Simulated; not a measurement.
# Se8Ta4, r2SCAN: a self-consistent calculation at fixed positions

Program: an electronic-structure code (development build), plane waves with its own PAW datasets. The cell is a slab in vacuum. It was generated, and needn't be a real material.

## Input

Lengths are in Å, energies in eV and positions fractional. Keys for the starting density, mixing and convergence are left out.

```yaml
crystal:
  lattice:
    - [3.544743, 0.0, 0.0]
    - [0.50579, -24.826072, 0.0]
    - [0.0, 0.0, 13.001643]
  atoms:
    - { symbol: Se, position: [0.598519, 0.678625, 0.114366] }
    - { symbol: Se, position: [0.050426, 0.188582, 0.196421] }
    - { symbol: Se, position: [0.624517, 0.813013, 0.110779] }
    - { symbol: Se, position: [0.111403, 0.311203, 0.192569] }
    - { symbol: Se, position: [0.584023, 0.063482, 0.113124] }
    - { symbol: Se, position: [0.062351, 0.563709, 0.187796] }
    - { symbol: Se, position: [0.574056, 0.431482, 0.12006] }
    - { symbol: Se, position: [0.077033, 0.932183, 0.196984] }
    - { symbol: Ta, position: [0.085823, 0.000194, 0.032934] }
    - { symbol: Ta, position: [0.093267, 0.496717, 0.034799] }
    - { symbol: Ta, position: [0.116285, 0.252913, 0.032941] }
    - { symbol: Ta, position: [0.084444, 0.746975, 0.03701] }
kpoints:
  mp_grid: { grid: [5, 1, 1], shift: [0.5, 0.5, 0.0] }
magnetization:
  spin_polarized: false
scf:
  occupations: { method: fermi_dirac }
  lower_state_search: "off"
hamiltonian:
  pseudopotentials: { kind: paw }
  xc: r2scan
basis:
  ecutwfc: 500
```

## Result

- Free energy: -83591.6340 eV per cell, -6965.9695 eV per atom (its zero depends on the PAW datasets)
- Energy extrapolated to zero smearing: -83591.3714 eV per cell
- Valence electrons: 180
- k-points at the start of the run: 3
- Spin: not polarised

Electrons near each atom are the smooth valence density's integral over a sphere (radii in Å: Se 1.40, Ta 1.40). The spheres may overlap, only waves up to 11 Å⁻¹ are summed, and the values aren't ionic charges.

| Atom | Electrons |
|---|---|
| Se 1 | 14.94 |
| Se 2 | 14.74 |
| Se 3 | 15.01 |
| Se 4 | 14.81 |
| Se 5 | 14.96 |
| Se 6 | 14.78 |
| Se 7 | 14.91 |
| Se 8 | 14.71 |
| Ta 9 | 10.82 |
| Ta 10 | 10.83 |
| Ta 11 | 10.73 |
| Ta 12 | 10.91 |

Long-wave Fourier components of the smooth valence density, as its integral over the cell times exp(-iG·r), in electrons:

| h k l | d, Å | Re | Im |
|---|---|---|---|
| 0 1 0 | 24.826 | -1.18 | -0.77 |
| 0 0 1 | 13.002 | 117 | -111 |
| 0 2 0 | 12.413 | -0.88 | 0.55 |
| 0 1 1 | 11.518 | -6.39 | 7.44 |
| 0 1 -1 | 11.518 | 3.80 | 5.53 |
| 0 2 1 | 8.978 | 0.38 | 0.48 |
| 0 2 -1 | 8.978 | -0.82 | -0.94 |
| 0 3 0 | 8.275 | 2.26 | 2.37 |
| 0 3 1 | 6.981 | 14.9 | -14.7 |
| 0 3 -1 | 6.981 | -10.1 | -13.7 |
| 0 0 2 | 6.501 | 2.89 | -115 |
| 0 1 2 | 6.289 | 5.29 | 16.8 |
| 0 1 -2 | 6.289 | -5.37 | 11.8 |
| 0 4 0 | 6.207 | 35.1 | 0.22 |

This state isn't known to be the ground state.
